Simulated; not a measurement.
# Re2O7N2As2, PBE: a self-consistent calculation at fixed positions

Program: an electronic-structure code (development build), plane waves with its own PAW datasets. The cell is a known structure type with other elements put in, then strained and with its atoms displaced. It was generated, and needn't be a real material.

## Input

Lengths are in Å, energies in eV and positions fractional. Keys for the starting density, mixing and convergence are left out.

```yaml
crystal:
  lattice:
    - [-5.180374, 0.047936, 0.057531]
    - [-0.054612, 0.011733, 4.869536]
    - [-0.097103, 7.448939, 2.452765]
  atoms:
    - { symbol: Re, position: [0.006703, 0.118315, 0.752855] }
    - { symbol: Re, position: [0.004222, 0.880564, 0.238043] }
    - { symbol: O, position: [0.493561, 0.273945, 0.766261] }
    - { symbol: O, position: [0.500316, 0.067852, 0.237819] }
    - { symbol: O, position: [0.296076, 0.679617, 0.62703] }
    - { symbol: O, position: [0.740487, 0.318586, 0.364438] }
    - { symbol: O, position: [0.705356, 0.664785, 0.639938] }
    - { symbol: O, position: [0.29828, 0.322064, 0.365234] }
    - { symbol: "N", position: [0.496128, 0.542498, 0.670636] }
    - { symbol: "N", position: [0.488901, 0.235509, 0.323626] }
    - { symbol: As, position: [0.737558, 0.763236, 0.988998] }
    - { symbol: As, position: [0.247545, 0.776952, 0.997745] }
    - { symbol: O, position: [0.029322, 0.275282, 0.003217] }
kpoints:
  mp_grid: { grid: [4, 4, 3], shift: [0.5, 0.0, 0.0] }
magnetization:
  spin_polarized: false
scf:
  occupations: { method: fermi_dirac }
  lower_state_search: "off"
hamiltonian:
  pseudopotentials: { kind: paw }
  xc: pbe
basis:
  ecutwfc: 420
```

## Result

- Free energy: -36164.0969 eV per cell, -2781.8536 eV per atom (its zero depends on the PAW datasets)
- Energy extrapolated to zero smearing: -36163.9225 eV per cell
- Valence electrons: 112
- k-points at the start of the run: 24
- Spin: not polarised

Electrons near each atom are the smooth valence density's integral over a sphere (radii in Å: Re 1.40, O 0.95, N 1.02, As 1.40). The spheres may overlap, only waves up to 11 Å⁻¹ are summed, and the values aren't ionic charges.

| Atom | Electrons |
|---|---|
| Re 1 | 13.22 |
| Re 2 | 13.23 |
| O 3 | 5.88 |
| O 4 | 6.04 |
| O 5 | 6.03 |
| O 6 | 5.61 |
| O 7 | 6.00 |
| O 8 | 6.19 |
| N 9 | 6.87 |
| N 10 | 6.86 |
| As 11 | 14.01 |
| As 12 | 14.21 |
| O 13 | 5.41 |

Long-wave Fourier components of the smooth valence density, as its integral over the cell times exp(-iG·r), in electrons:

| h k l | d, Å | Re | Im |
|---|---|---|---|
| 0 0 1 | 7.442 | 16.4 | 0.90 |
| 1 0 0 | 5.179 | 4.48 | -2.10 |
| 0 1 1 | 4.633 | 10.1 | 11.1 |
| 0 1 0 | 4.621 | 10.1 | 8.90 |
| 1 0 1 | 4.288 | 10.9 | -1.63 |
| 1 0 -1 | 4.214 | 11.8 | 0.03 |
| 0 0 2 | 3.721 | -8.07 | 0.64 |
| 1 1 1 | 3.500 | 12.5 | 1.82 |
| 0 1 2 | 3.483 | 7.60 | 26.9 |
| 1 1 0 | 3.475 | 13.3 | 1.52 |
| 0 1 -1 | 3.467 | 12.1 | 25.8 |
| 1 -1 0 | 3.422 | 14.9 | -4.62 |
| 1 -1 -1 | 3.408 | 14.2 | -5.83 |
| 1 0 2 | 3.049 | -1.59 | -1.17 |

This state isn't known to be the ground state.
